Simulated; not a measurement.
# Ag8S4, a composed functional: a self-consistent calculation at fixed positions

Program: an electronic-structure code (development build), plane waves with its own PAW datasets. The cell matches entry 4329108 of the Crystallography Open Database, at 1.035 times its volume per atom.

## Input

Lengths are in Å, energies in eV and positions fractional. Keys for the starting density, mixing and convergence are left out.

```yaml
crystal:
  lattice:
    - [6.8024287, 0.0, 0.0]
    - [0.0, 4.1956571, 0.0]
    - [0.0, 0.0, 7.37848568]
  atoms:
    - { symbol: Ag, position: [0.0285, 0.2303, 0.4079] }
    - { symbol: Ag, position: [0.4715, 0.7697, 0.9079] }
    - { symbol: Ag, position: [0.5285, 0.2697, 0.5921] }
    - { symbol: Ag, position: [0.9715, 0.7303, 0.0921] }
    - { symbol: Ag, position: [0.1274, 0.4074, 0.821] }
    - { symbol: Ag, position: [0.3726, 0.5926, 0.321] }
    - { symbol: Ag, position: [0.6274, 0.0926, 0.179] }
    - { symbol: Ag, position: [0.8726, 0.9074, 0.679] }
    - { symbol: S, position: [0.221, 0.157, 0.145] }
    - { symbol: S, position: [0.279, 0.843, 0.645] }
    - { symbol: S, position: [0.721, 0.343, 0.855] }
    - { symbol: S, position: [0.779, 0.657, 0.355] }
kpoints:
  mp_grid: { grid: [3, 4, 3], shift: [0.5, 0.5, 0.5] }
magnetization:
  spin_polarized: false
scf:
  occupations: { method: cold, width: 0.1122 }
  lower_state_search: "off"
hamiltonian:
  pseudopotentials: { kind: paw }
  xc:
    exchange: { pbe: { weight: 1.0, kappa: 0.619, mu: 0.1898 } }
    correlation: lda
basis:
  ecutwfc: 420
```

## Result

- Free energy: -64579.5374 eV per cell, -5381.6281 eV per atom (its zero depends on the PAW datasets)
- Energy extrapolated to zero smearing: -64579.5374 eV per cell
- Valence electrons: 176
- k-points at the start of the run: 8
- Spin: not polarised

Electrons near each atom are the smooth valence density's integral over a sphere (radii in Å: Ag 1.40, S 1.32). The spheres may overlap, only waves up to 11 Å⁻¹ are summed, and the values aren't ionic charges.

| Atom | Electrons |
|---|---|
| Ag 1 | 18.18 |
| Ag 2 | 18.18 |
| Ag 3 | 18.18 |
| Ag 4 | 18.18 |
| Ag 5 | 18.12 |
| Ag 6 | 18.12 |
| Ag 7 | 18.12 |
| Ag 8 | 18.12 |
| S 9 | 5.46 |
| S 10 | 5.46 |
| S 11 | 5.46 |
| S 12 | 5.46 |

Long-wave Fourier components of the smooth valence density, as its integral over the cell times exp(-iG·r), in electrons:

| h k l | d, Å | Re | Im |
|---|---|---|---|
| 1 0 1 | 5.001 | 0.00 | 3.25 |
| 1 0 -1 | 5.001 | 0.00 | -3.25 |
| 0 0 2 | 3.689 | -16.4 | 0.00 |
| 0 1 1 | 3.647 | 0.00 | 26.8 |
| 0 1 -1 | 3.647 | 0.00 | 26.8 |
| 1 1 0 | 3.571 | 0.00 | 25.2 |
| 1 -1 0 | 3.571 | 0.00 | 25.2 |
| 2 0 0 | 3.401 | 37.8 | 0.00 |
| 1 0 2 | 3.243 | 27.1 | 0.00 |
| 1 0 -2 | 3.243 | -27.1 | 0.00 |
| 1 1 1 | 3.214 | -18.0 | -6.04 |
| 1 1 -1 | 3.214 | -18.0 | 6.04 |
| 1 -1 1 | 3.214 | -18.0 | 6.04 |
| 1 -1 -1 | 3.214 | -18.0 | -6.04 |

This state isn't known to be the ground state.
